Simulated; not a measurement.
# Cs2AlF6Na, PBEsol: a self-consistent calculation at fixed positions

Program: an electronic-structure code (development build), plane waves with its own PAW datasets. The cell is a known structure type with other elements put in, at an estimated volume. It was generated, and needn't be a real material.

## Input

Lengths are in Å, energies in eV and positions fractional. Keys for the starting density, mixing and convergence are left out.

```yaml
crystal:
  lattice:
    - [0.0, 4.340901, 4.340901]
    - [4.340901, 0.0, 4.340901]
    - [4.340901, 4.340901, 0.0]
  atoms:
    - { symbol: Cs, position: [0.25, 0.25, 0.25] }
    - { symbol: Cs, position: [0.75, 0.75, 0.75] }
    - { symbol: Al, position: [0.0, 0.0, 0.0] }
    - { symbol: F, position: [0.7769, 0.2231, 0.2231] }
    - { symbol: F, position: [0.2231, 0.7769, 0.2231] }
    - { symbol: F, position: [0.2231, 0.7769, 0.7769] }
    - { symbol: F, position: [0.7769, 0.2231, 0.7769] }
    - { symbol: F, position: [0.2231, 0.2231, 0.7769] }
    - { symbol: F, position: [0.7769, 0.7769, 0.2231] }
    - { symbol: Na, position: [0.5, 0.5, 0.5] }
kpoints:
  mp_grid: { grid: [4, 4, 4], shift: [0.0, 0.0, 0.0] }
magnetization:
  spin_polarized: false
scf:
  occupations: { method: fermi_dirac }
  lower_state_search: "off"
hamiltonian:
  pseudopotentials: { kind: paw }
  xc: pbesol
basis:
  ecutwfc: 420
```

## Result

- Free energy: -17989.2194 eV per cell, -1798.9219 eV per atom (its zero depends on the PAW datasets)
- Energy extrapolated to zero smearing: -17989.2194 eV per cell
- Valence electrons: 72
- k-points at the start of the run: 8
- Spin: not polarised

Electrons near each atom are the smooth valence density's integral over a sphere (radii in Å: Cs 1.40, Al 1.40, F 0.96, Na 1.40). The spheres may overlap, only waves up to 11 Å⁻¹ are summed, and the values aren't ionic charges.

| Atom | Electrons |
|---|---|
| Cs 1 | 6.71 |
| Cs 2 | 6.71 |
| Al 3 | 3.10 |
| F 4 | 6.71 |
| F 5 | 6.71 |
| F 6 | 6.71 |
| F 7 | 6.71 |
| F 8 | 6.71 |
| F 9 | 6.71 |
| Na 10 | 8.27 |

Long-wave Fourier components of the smooth valence density, as its integral over the cell times exp(-iG·r), in electrons:

| h k l | d, Å | Re | Im |
|---|---|---|---|
| 0 0 1 | 5.012 | 0.24 | 0.00 |
| 0 1 0 | 5.012 | 0.24 | 0.00 |
| 1 0 0 | 5.012 | 0.24 | 0.00 |
| 1 1 1 | 5.012 | 0.24 | 0.00 |
| 0 1 1 | 4.341 | 11.6 | 0.00 |
| 1 0 1 | 4.341 | 11.6 | 0.00 |
| 1 1 0 | 4.341 | 11.6 | 0.00 |
| 0 1 -1 | 3.070 | 3.46 | 0.00 |
| 1 0 -1 | 3.070 | 3.46 | 0.00 |
| 1 1 2 | 3.070 | 3.46 | 0.00 |
| 1 2 1 | 3.070 | 3.46 | 0.00 |
| 1 -1 0 | 3.070 | 3.46 | 0.00 |
| 2 1 1 | 3.070 | 3.46 | 0.00 |
| 0 1 2 | 2.618 | -7.64 | 0.00 |

This state isn't known to be the ground state.
